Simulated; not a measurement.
# Eu4Zn4As6, r2SCAN: a self-consistent calculation at fixed positions

Program: an electronic-structure code (development build), plane waves with its own PAW datasets. The cell is disordered. It was generated, and needn't be a real material.

## Input

Lengths are in Å, energies in eV and positions fractional. Keys for the starting density, mixing and convergence are left out.

```yaml
crystal:
  lattice:
    - [7.291909, 1.265286, -0.43628]
    - [1.351152, 7.399261, 1.251686]
    - [-0.644636, 0.732581, 6.702448]
  atoms:
    - { symbol: Eu, position: [0.864792, 0.93161, 0.795418] }
    - { symbol: Eu, position: [0.462466, 0.390767, 0.765395] }
    - { symbol: Eu, position: [0.575279, 0.952895, 0.166175] }
    - { symbol: Eu, position: [0.043362, 0.642821, 0.379621] }
    - { symbol: Zn, position: [0.227617, 0.128135, 0.753332] }
    - { symbol: Zn, position: [0.84252, 0.446478, 0.687623] }
    - { symbol: Zn, position: [0.79303, 0.41234, 0.311491] }
    - { symbol: Zn, position: [0.369886, 0.793278, 0.471218] }
    - { symbol: As, position: [0.160415, 0.162917, 0.108908] }
    - { symbol: As, position: [0.827433, 0.185499, 0.085625] }
    - { symbol: As, position: [0.142481, 0.509047, 0.003268] }
    - { symbol: As, position: [0.430115, 0.496936, 0.266829] }
    - { symbol: As, position: [0.04941, 0.062305, 0.446337] }
    - { symbol: As, position: [0.388887, 0.750631, 0.91506] }
kpoints:
  mp_grid: { grid: [3, 3, 3], shift: [0.5, 0.5, 0.0] }
magnetization:
  spin_polarized: false
scf:
  occupations: { method: fermi_dirac, width: 0.1412 }
  lower_state_search: standard
hamiltonian:
  pseudopotentials: { kind: paw }
  xc: r2scan
basis:
  ecutwfc: 500
```

## Result

- Free energy: -77583.1357 eV per cell, -5541.6525 eV per atom (its zero depends on the PAW datasets)
- Energy extrapolated to zero smearing: -77582.4032 eV per cell
- Valence electrons: 206
- k-points at the start of the run: 14
- Spin: not polarised

Electrons near each atom are the smooth valence density's integral over a sphere (radii in Å: Eu 1.40, Zn 1.40, As 1.40). The spheres may overlap, only waves up to 11 Å⁻¹ are summed, and the values aren't ionic charges.

| Atom | Electrons |
|---|---|
| Eu 1 | 14.72 |
| Eu 2 | 14.81 |
| Eu 3 | 14.81 |
| Eu 4 | 14.80 |
| Zn 5 | 11.28 |
| Zn 6 | 11.08 |
| Zn 7 | 11.32 |
| Zn 8 | 11.19 |
| As 9 | 14.22 |
| As 10 | 14.30 |
| As 11 | 14.11 |
| As 12 | 14.08 |
| As 13 | 14.27 |
| As 14 | 14.01 |

Long-wave Fourier components of the smooth valence density, as its integral over the cell times exp(-iG·r), in electrons:

| h k l | d, Å | Re | Im |
|---|---|---|---|
| 0 1 0 | 6.831 | -4.54 | -9.33 |
| 1 0 0 | 6.799 | 11.8 | -17.7 |
| 0 0 1 | 6.371 | 16.6 | -11.9 |
| 1 1 0 | 6.115 | 22.9 | -13.2 |
| 0 1 1 | 5.626 | 6.74 | -9.90 |
| 1 0 -1 | 5.319 | -13.7 | -0.31 |
| 1 1 1 | 4.573 | -15.5 | 12.9 |
| 1 1 -1 | 4.267 | -5.48 | 11.7 |
| 1 0 1 | 4.182 | -6.87 | -5.42 |
| 1 -1 -1 | 4.130 | -17.4 | 11.4 |
| 1 -1 0 | 4.104 | -0.73 | 20.3 |
| 0 1 -1 | 4.064 | 6.05 | -16.7 |
| 1 2 0 | 3.659 | -23.2 | -23.4 |
| 2 1 0 | 3.644 | -18.5 | 6.46 |

This state isn't known to be the ground state.
